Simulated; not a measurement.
# Sb2Na6, PBE: a self-consistent calculation at fixed positions

Program: an electronic-structure code (development build), plane waves with its own PAW datasets. The cell is a known structure type with other elements put in, then strained and with its atoms displaced. It was generated, and needn't be a real material.

## Input

Lengths are in Å, energies in eV and positions fractional. Keys for the starting density, mixing and convergence are left out.

```yaml
crystal:
  lattice:
    - [5.029874, -0.061782, -0.027817]
    - [-2.568442, 4.343921, 0.019474]
    - [-0.048597, 0.011228, 8.889786]
  atoms:
    - { symbol: Sb, position: [0.276962, 0.569179, 0.261705] }
    - { symbol: Sb, position: [0.676429, 0.338369, 0.721154] }
    - { symbol: Na, position: [0.032174, 0.988776, 0.239887] }
    - { symbol: Na, position: [0.081737, 0.989473, 0.737096] }
    - { symbol: Na, position: [0.391472, 0.653047, 0.597621] }
    - { symbol: Na, position: [0.613413, 0.254062, 0.076743] }
    - { symbol: Na, position: [0.417686, 0.75069, 0.909083] }
    - { symbol: Na, position: [0.644998, 0.314774, 0.391649] }
kpoints:
  mp_grid: { grid: [4, 4, 2], shift: [0.5, 0.5, 0.0] }
magnetization:
  spin_polarized: false
scf:
  occupations: { method: fermi_dirac }
  lower_state_search: "off"
hamiltonian:
  pseudopotentials: { kind: paw }
  xc: pbe
basis:
  ecutwfc: 420
```

## Result

- Free energy: -21888.8711 eV per cell, -2736.1089 eV per atom (its zero depends on the PAW datasets)
- Energy extrapolated to zero smearing: -21888.8709 eV per cell
- Valence electrons: 84
- k-points at the start of the run: 16
- Spin: not polarised

Electrons near each atom are the smooth valence density's integral over a sphere (radii in Å: Sb 1.40, Na 1.40). The spheres may overlap, only waves up to 11 Å⁻¹ are summed, and the values aren't ionic charges.

| Atom | Electrons |
|---|---|
| Sb 1 | 13.28 |
| Sb 2 | 13.30 |
| Na 3 | 8.51 |
| Na 4 | 8.51 |
| Na 5 | 8.40 |
| Na 6 | 8.33 |
| Na 7 | 8.33 |
| Na 8 | 8.40 |

Long-wave Fourier components of the smooth valence density, as its integral over the cell times exp(-iG·r), in electrons:

| h k l | d, Å | Re | Im |
|---|---|---|---|
| 0 0 1 | 8.889 | -2.62 | -0.01 |
| 0 0 2 | 4.445 | -26.0 | -3.68 |
| 1 -1 0 | 4.391 | -8.37 | -3.20 |
| 0 1 0 | 4.312 | -9.07 | -4.70 |
| 1 0 0 | 4.298 | -15.9 | -3.85 |
| 1 -1 -1 | 3.954 | -10.3 | 2.07 |
| 1 -1 1 | 3.921 | 4.59 | -1.17 |
| 0 1 1 | 3.883 | 5.77 | 4.99 |
| 1 0 -1 | 3.882 | 6.48 | 4.76 |
| 0 1 -1 | 3.876 | 8.41 | -2.40 |
| 1 0 1 | 3.857 | -8.74 | -5.33 |
| 1 -1 -2 | 3.141 | -7.46 | 7.18 |
| 1 -1 2 | 3.107 | -12.2 | 1.86 |
| 1 0 -2 | 3.103 | -15.9 | 7.47 |

This state isn't known to be the ground state.
